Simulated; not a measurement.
# Cl12Cs2Ag2TiRb2, r2SCAN: a self-consistent calculation at fixed positions

Program: an electronic-structure code (development build), plane waves with its own PAW datasets. The cell is a stack of two films. It was generated, and needn't be a real material.

## Input

Lengths are in Å, energies in eV and positions fractional. Keys for the starting density, mixing and convergence are left out.

```yaml
crystal:
  lattice:
    - [7.367811, 0.004629, 0.040963]
    - [3.57005, -6.240131, 0.014035]
    - [0.070645, 0.011743, 12.580378]
  atoms:
    - { symbol: Cl, position: [0.624236, 0.384388, 0.054099], spin: 0.0 }
    - { symbol: Cl, position: [0.639243, 0.948774, 0.054296], spin: 0.0 }
    - { symbol: Cl, position: [0.971436, 0.780997, 0.341843], spin: 0.0 }
    - { symbol: Cl, position: [0.977597, 0.208028, 0.340986], spin: 0.0 }
    - { symbol: Cs, position: [0.456825, 0.247407, 0.324756], spin: 0.0 }
    - { symbol: Cs, position: [0.149163, 0.910309, 0.069277], spin: 0.0 }
    - { symbol: Ag, position: [0.798531, 0.582792, 0.197302], spin: 0.0 }
    - { symbol: Ag, position: [0.108873, 0.92804, 0.446797], spin: 0.0 }
    - { symbol: Cl, position: [0.084409, 0.446873, 0.088709], spin: 0.0 }
    - { symbol: Cl, position: [0.521853, 0.724764, 0.305664], spin: 0.0 }
    - { symbol: Ti, position: [0.391666, 0.640553, 0.733828], spin: 1.0 }
    - { symbol: Rb, position: [0.70953, 0.984987, 0.845667], spin: 0.0 }
    - { symbol: Rb, position: [0.049334, 0.316862, 0.627237], spin: 0.0 }
    - { symbol: Cl, position: [0.222081, 0.974812, 0.835918], spin: 0.0 }
    - { symbol: Cl, position: [0.545129, 0.806068, 0.631321], spin: 0.0 }
    - { symbol: Cl, position: [0.546947, 0.334845, 0.632063], spin: 0.0 }
    - { symbol: Cl, position: [0.222086, 0.492847, 0.838165], spin: 0.0 }
    - { symbol: Cl, position: [0.704425, 0.483866, 0.838374], spin: 0.0 }
    - { symbol: Cl, position: [0.067179, 0.803124, 0.633392], spin: 0.0 }
kpoints:
  mp_grid: { grid: [3, 3, 2], shift: [0.5, 0.0, 0.5] }
magnetization:
  spin_polarized: true
scf:
  occupations: { method: fermi_dirac }
hamiltonian:
  pseudopotentials: { kind: paw }
  xc: r2scan
basis:
  ecutwfc: 500
```

## Result

- Free energy: -48670.6285 eV per cell, -2561.6120 eV per atom (its zero depends on the PAW datasets)
- Energy extrapolated to zero smearing: -48670.5603 eV per cell
- Valence electrons: 170
- k-points at the start of the run: 9
- Spin: collinear
- Total spin moment of the cell: about 0.3 μB

Electrons near each atom are the smooth valence density's integral over a sphere (radii in Å: Cl 1.28, Cs 1.40, Ag 1.40, Ti 1.40, Rb 1.40). The spheres may overlap, only waves up to 11 Å⁻¹ are summed, and the values aren't ionic charges. The spin moments are the program's own, from other spheres that don't overlap.

| Atom | Electrons | Spin moment, μB |
|---|---|---|
| Cl 1 | 6.07 | 0.24 |
| Cl 2 | 6.16 | 0.16 |
| Cl 3 | 6.27 | -0.06 |
| Cl 4 | 6.30 | -0.04 |
| Cs 5 | 6.67 | 0.00 |
| Cs 6 | 6.69 | 0.00 |
| Ag 7 | 18.06 | 0.02 |
| Ag 8 | 18.22 | -0.06 |
| Cl 9 | 6.23 | 0.02 |
| Cl 10 | 6.29 | 0.00 |
| Ti 11 | 10.85 | -0.01 |
| Rb 12 | 7.49 | 0.00 |
| Rb 13 | 7.44 | 0.00 |
| Cl 14 | 6.25 | 0.00 |
| Cl 15 | 6.23 | 0.00 |
| Cl 16 | 6.25 | 0.00 |
| Cl 17 | 6.21 | 0.00 |
| Cl 18 | 6.19 | 0.01 |
| Cl 19 | 6.25 | 0.00 |

Long-wave Fourier components of the smooth valence density, as its integral over the cell times exp(-iG·r), in electrons:

| h k l | d, Å | Re | Im |
|---|---|---|---|
| 0 0 1 | 12.580 | -4.00 | -3.61 |
| 1 0 0 | 6.397 | 10.2 | 0.17 |
| 1 1 0 | 6.293 | 16.7 | -15.5 |
| 0 0 2 | 6.290 | -19.9 | -2.19 |
| 0 1 0 | 6.242 | -3.72 | 23.1 |
| 1 0 1 | 5.727 | 5.65 | -0.10 |
| 1 0 -1 | 5.678 | -30.5 | 35.4 |
| 1 1 1 | 5.647 | -28.3 | 19.3 |
| 1 1 -1 | 5.609 | -10.5 | -13.4 |
| 0 1 -1 | 5.596 | -17.7 | -4.69 |
| 0 1 1 | 5.588 | -14.3 | -3.24 |
| 1 0 2 | 4.509 | 25.0 | -7.21 |
| 1 1 2 | 4.468 | 5.42 | 24.8 |
| 1 0 -2 | 4.461 | 3.95 | -15.9 |

This state isn't known to be the ground state.
